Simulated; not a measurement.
# Pb2Ga4S8, PBE: a self-consistent calculation at fixed positions

Program: an electronic-structure code (development build), plane waves with its own PAW datasets. The cell is a known structure type with other elements put in, at an estimated volume. It was generated, and needn't be a real material.

## Input

Lengths are in Å, energies in eV and positions fractional. Keys for the starting density, mixing and convergence are left out.

```yaml
crystal:
  lattice:
    - [-10.01, 0.0, 0.0]
    - [0.0, 0.0, 6.093551]
    - [0.0, 5.500539, 3.046775]
  atoms:
    - { symbol: Pb, position: [0.75, 0.9697, 0.0564] }
    - { symbol: Pb, position: [0.25, 0.0261, 0.9436] }
    - { symbol: Ga, position: [0.9476, 0.2871, 0.3452] }
    - { symbol: Ga, position: [0.0524, 0.6323, 0.6548] }
    - { symbol: Ga, position: [0.5524, 0.2871, 0.3452] }
    - { symbol: Ga, position: [0.4476, 0.6323, 0.6548] }
    - { symbol: S, position: [0.9405, 0.631, 0.3652] }
    - { symbol: S, position: [0.0595, 0.9962, 0.6348] }
    - { symbol: S, position: [0.5595, 0.631, 0.3652] }
    - { symbol: S, position: [0.4405, 0.9962, 0.6348] }
    - { symbol: S, position: [0.0, 0.3257, 0.0] }
    - { symbol: S, position: [0.5, 0.3257, 0.0] }
    - { symbol: S, position: [0.75, 0.1309, 0.3812] }
    - { symbol: S, position: [0.25, 0.5121, 0.6188] }
kpoints:
  mp_grid: { grid: [2, 4, 3], shift: [0.5, 0.0, 0.5] }
magnetization:
  spin_polarized: false
scf:
  occupations: { method: fermi_dirac }
  lower_state_search: "off"
hamiltonian:
  pseudopotentials: { kind: paw }
  xc: pbe
basis:
  ecutwfc: 420
```

## Result

- Free energy: -46167.3098 eV per cell, -3297.6650 eV per atom (its zero depends on the PAW datasets)
- Energy extrapolated to zero smearing: -46167.3098 eV per cell
- Valence electrons: 128
- k-points at the start of the run: 7
- Spin: not polarised

Electrons near each atom are the smooth valence density's integral over a sphere (radii in Å: Pb 1.40, Ga 1.40, S 1.32). The spheres may overlap, only waves up to 11 Å⁻¹ are summed, and the values aren't ionic charges.

| Atom | Electrons |
|---|---|
| Pb 1 | 11.86 |
| Pb 2 | 11.86 |
| Ga 3 | 12.87 |
| Ga 4 | 12.87 |
| Ga 5 | 12.87 |
| Ga 6 | 12.87 |
| S 7 | 5.56 |
| S 8 | 5.56 |
| S 9 | 5.56 |
| S 10 | 5.56 |
| S 11 | 5.59 |
| S 12 | 5.59 |
| S 13 | 5.59 |
| S 14 | 5.59 |

Long-wave Fourier components of the smooth valence density, as its integral over the cell times exp(-iG·r), in electrons:

| h k l | d, Å | Re | Im |
|---|---|---|---|
| 0 0 1 | 5.500 | -14.6 | 0.00 |
| 0 1 0 | 5.330 | -1.44 | -9.33 |
| 0 1 1 | 5.330 | -1.44 | -9.33 |
| 2 0 0 | 5.005 | 26.8 | 0.00 |
| 1 0 1 | 4.821 | 29.7 | 0.00 |
| 1 0 -1 | 4.821 | -29.7 | 0.00 |
| 1 1 0 | 4.705 | 9.59 | 5.01 |
| 1 1 1 | 4.705 | -9.59 | -5.01 |
| 1 -1 0 | 4.705 | -9.59 | 5.01 |
| 1 -1 -1 | 4.705 | 9.59 | -5.01 |
| 2 0 1 | 3.702 | -28.8 | 0.00 |
| 2 0 -1 | 3.702 | -28.8 | 0.00 |
| 2 1 0 | 3.649 | -32.0 | -3.83 |
| 2 1 1 | 3.649 | -32.0 | -3.83 |

This state isn't known to be the ground state.
